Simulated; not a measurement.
# ISr2N, a composed functional: a self-consistent calculation at fixed positions

Program: an electronic-structure code (development build), plane waves with its own PAW datasets. The cell is strained, with displaced atoms. It was generated, and needn't be a real material.

## Input

Lengths are in Å, energies in eV and positions fractional. Keys for the starting density, mixing and convergence are left out.

```yaml
crystal:
  lattice:
    - [3.935487, 0.029325, 0.097034]
    - [-1.942348, 3.38769, -0.07155]
    - [0.169267, -2.319268, 7.621519]
  atoms:
    - { symbol: I, position: [0.966417, 0.006293, 0.990383] }
    - { symbol: Sr, position: [0.290768, 0.547402, 0.69101] }
    - { symbol: Sr, position: [0.750258, 0.572379, 0.326277] }
    - { symbol: "N", position: [0.490096, 0.008164, 0.492503] }
kpoints:
  mp_grid: { grid: [5, 6, 3], shift: [0.0, 0.0, 0.0] }
magnetization:
  spin_polarized: false
scf:
  occupations: { method: fermi_dirac }
  lower_state_search: "off"
hamiltonian:
  pseudopotentials: { kind: paw }
  xc: { exchange: pbe, correlation: pbe }
basis:
  ecutwfc: 420
```

## Result

- Free energy: -14989.3178 eV per cell, -3747.3295 eV per atom (its zero depends on the PAW datasets)
- Energy extrapolated to zero smearing: -14989.3177 eV per cell
- Valence electrons: 42
- k-points at the start of the run: 46
- Spin: not polarised

Electrons near each atom are the smooth valence density's integral over a sphere (radii in Å: I 1.40, Sr 1.40, N 1.02). The spheres may overlap, only waves up to 11 Å⁻¹ are summed, and the values aren't ionic charges.

| Atom | Electrons |
|---|---|
| I 1 | 15.24 |
| Sr 2 | 8.15 |
| Sr 3 | 8.16 |
| N 4 | 4.66 |

Long-wave Fourier components of the smooth valence density, as its integral over the cell times exp(-iG·r), in electrons:

| h k l | d, Å | Re | Im |
|---|---|---|---|
| 0 0 1 | 7.599 | 3.44 | 1.09 |
| 0 0 2 | 3.799 | 8.52 | 2.74 |
| 1 0 0 | 3.407 | 5.66 | 2.28 |
| 0 1 -1 | 3.372 | 10.6 | -1.86 |
| 1 -1 0 | 3.321 | 8.83 | 2.82 |
| 1 -1 1 | 3.286 | 4.31 | 2.05 |
| 1 0 -1 | 3.250 | 5.82 | 2.34 |
| 0 1 0 | 3.247 | 5.16 | 3.13 |
| 1 0 1 | 2.985 | 22.0 | 1.50 |
| 0 1 -2 | 2.939 | 19.7 | -3.82 |
| 1 -1 -1 | 2.847 | 19.7 | 4.13 |
| 1 -1 2 | 2.783 | 10.7 | 3.48 |
| 0 1 1 | 2.708 | 9.60 | -1.40 |
| 1 0 -2 | 2.693 | 12.7 | 0.78 |

This state isn't known to be the ground state.
